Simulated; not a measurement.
# RbCd4As2Mg, a composed functional: a self-consistent calculation at fixed positions

Program: an electronic-structure code (development build), plane waves with its own PAW datasets. The cell is a crystal's, with a point defect. It was generated, and needn't be a real material.

## Input

Lengths are in Å, energies in eV and positions fractional. Keys for the starting density, mixing and convergence are left out.

```yaml
crystal:
  lattice:
    - [4.407683, 0.034512, -0.018181]
    - [-2.173953, 3.810004, 0.041139]
    - [-2.24391, 1.360337, 12.437083]
  atoms:
    - { symbol: Rb, position: [0.47679, 0.497925, 0.495801] }
    - { symbol: Cd, position: [0.06802, 0.936911, 0.258785] }
    - { symbol: Cd, position: [0.922146, 0.10274, 0.741766] }
    - { symbol: Cd, position: [0.336541, 0.705396, 0.915714] }
    - { symbol: Cd, position: [0.714766, 0.284838, 0.096217] }
    - { symbol: As, position: [0.213908, 0.766234, 0.707371] }
    - { symbol: As, position: [0.757625, 0.179658, 0.295045] }
    - { symbol: Mg, position: [0.022191, 0.995789, 0.997664] }
kpoints:
  mp_grid: { grid: [3, 3, 1], shift: [0, 0, 0] }
magnetization:
  spin_polarized: false
scf:
  occupations: { method: fermi_dirac, width: 0.027 }
hamiltonian:
  pseudopotentials: { kind: paw }
  xc: { exchange: pbesol, correlation: pbesol, exx: { coeff: 0.236 } }
basis:
  ecutwfc: 420
```

## Result

The hybrid ran on the mesh above. Its free energy and density were then corrected to a 5×5×2 mesh, by adding the change that a PBEsol run showed between the two meshes.

- Free energy: -47622.2162 eV per cell, -5952.7770 eV per atom (its zero depends on the PAW datasets)
- Valence electrons: 129
- k-points at the start of the run: 5
- Spin: not polarised

Electrons near each atom are the smooth valence density's integral over a sphere (radii in Å: Rb 1.40, Cd 1.40, As 1.40, Mg 1.40). The spheres may overlap, only waves up to 11 Å⁻¹ are summed, and the values aren't ionic charges.

| Atom | Electrons |
|---|---|
| Rb 1 | 7.46 |
| Cd 2 | 18.95 |
| Cd 3 | 18.86 |
| Cd 4 | 18.81 |
| Cd 5 | 18.83 |
| As 6 | 14.17 |
| As 7 | 14.35 |
| Mg 8 | 9.05 |

Long-wave Fourier components of the smooth valence density, as its integral over the cell times exp(-iG·r), in electrons:

| h k l | d, Å | Re | Im |
|---|---|---|---|
| 0 0 1 | 12.416 | 24.0 | -1.24 |
| 0 0 2 | 6.208 | -27.5 | -0.02 |
| 0 0 3 | 4.139 | 21.2 | -0.08 |
| 1 0 0 | 3.825 | 21.7 | 1.16 |
| 0 1 0 | 3.800 | 27.3 | -2.35 |
| 1 -1 -1 | 3.780 | 12.4 | 3.79 |
| 1 0 -1 | 3.765 | -22.4 | 0.70 |
| 0 1 1 | 3.761 | -18.3 | -4.76 |
| 1 -1 0 | 3.706 | -15.4 | 8.43 |
| 1 0 1 | 3.556 | 23.6 | 0.10 |
| 1 -1 -2 | 3.532 | 21.2 | -6.18 |
| 0 1 -1 | 3.519 | 24.4 | 5.96 |
| 0 1 2 | 3.427 | -46.5 | 5.70 |
| 1 0 -2 | 3.416 | -44.9 | 0.74 |

This state isn't known to be the ground state.
